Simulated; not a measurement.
# Pd3S8As2, r2SCAN: a self-consistent calculation at fixed positions

Program: an electronic-structure code (development build), plane waves with its own PAW datasets. The cell is a known structure type with other elements put in, at an estimated volume. It was generated, and needn't be a real material.

## Input

Lengths are in Å, energies in eV and positions fractional. Keys for the starting density, mixing and convergence are left out.

```yaml
crystal:
  lattice:
    - [6.826874, 0.0, 0.0]
    - [-3.413437, 5.912247, 0.0]
    - [0.0, 0.0, 7.229336]
  atoms:
    - { symbol: Pd, position: [0.5, 0.0, 0.0] }
    - { symbol: Pd, position: [0.0, 0.5, 0.0] }
    - { symbol: Pd, position: [0.5, 0.5, 0.0] }
    - { symbol: S, position: [0.174, 0.826, 0.177] }
    - { symbol: S, position: [0.174, 0.348, 0.177] }
    - { symbol: S, position: [0.652, 0.826, 0.177] }
    - { symbol: S, position: [0.826, 0.174, 0.823] }
    - { symbol: S, position: [0.348, 0.174, 0.823] }
    - { symbol: S, position: [0.826, 0.652, 0.823] }
    - { symbol: As, position: [0.3333, 0.6667, 0.3] }
    - { symbol: As, position: [0.6667, 0.3333, 0.7] }
    - { symbol: S, position: [0.3333, 0.6667, 0.58] }
    - { symbol: S, position: [0.6667, 0.3333, 0.42] }
kpoints:
  mp_grid: { grid: [3, 3, 3], shift: [0.0, 0.0, 0.0] }
magnetization:
  spin_polarized: false
scf:
  occupations: { method: fermi_dirac }
  lower_state_search: "off"
hamiltonian:
  pseudopotentials: { kind: paw }
  xc: r2scan
basis:
  ecutwfc: 500
```

## Result

- Free energy: -37933.7317 eV per cell, -2917.9794 eV per atom (its zero depends on the PAW datasets)
- Energy extrapolated to zero smearing: -37933.7313 eV per cell
- Valence electrons: 132
- k-points at the start of the run: 10
- Spin: not polarised

Electrons near each atom are the smooth valence density's integral over a sphere (radii in Å: Pd 1.40, S 1.32, As 1.40). The spheres may overlap, only waves up to 11 Å⁻¹ are summed, and the values aren't ionic charges.

| Atom | Electrons |
|---|---|
| Pd 1 | 17.64 |
| Pd 2 | 17.64 |
| Pd 3 | 17.63 |
| S 4 | 5.63 |
| S 5 | 5.63 |
| S 6 | 5.63 |
| S 7 | 5.63 |
| S 8 | 5.63 |
| S 9 | 5.63 |
| As 10 | 15.24 |
| As 11 | 15.24 |
| S 12 | 5.44 |
| S 13 | 5.44 |

Long-wave Fourier components of the smooth valence density, as its integral over the cell times exp(-iG·r), in electrons:

| h k l | d, Å | Re | Im |
|---|---|---|---|
| 0 0 1 | 7.229 | 45.4 | 0.00 |
| 0 1 0 | 5.912 | -30.7 | 0.00 |
| 1 0 0 | 5.912 | -30.7 | 0.00 |
| 1 -1 0 | 5.912 | -30.7 | 0.00 |
| 0 1 1 | 4.577 | 17.5 | 0.00 |
| 0 1 -1 | 4.577 | -29.7 | 0.00 |
| 1 0 1 | 4.577 | -29.7 | 0.00 |
| 1 0 -1 | 4.577 | 17.5 | 0.00 |
| 1 -1 1 | 4.577 | 17.5 | 0.00 |
| 1 -1 -1 | 4.577 | -29.6 | 0.00 |
| 0 0 2 | 3.615 | 13.4 | 0.00 |
| 1 1 0 | 3.413 | 8.85 | 0.00 |
| 1 -2 0 | 3.413 | 8.86 | 0.00 |
| 2 -1 0 | 3.413 | 8.86 | 0.00 |

This state isn't known to be the ground state.
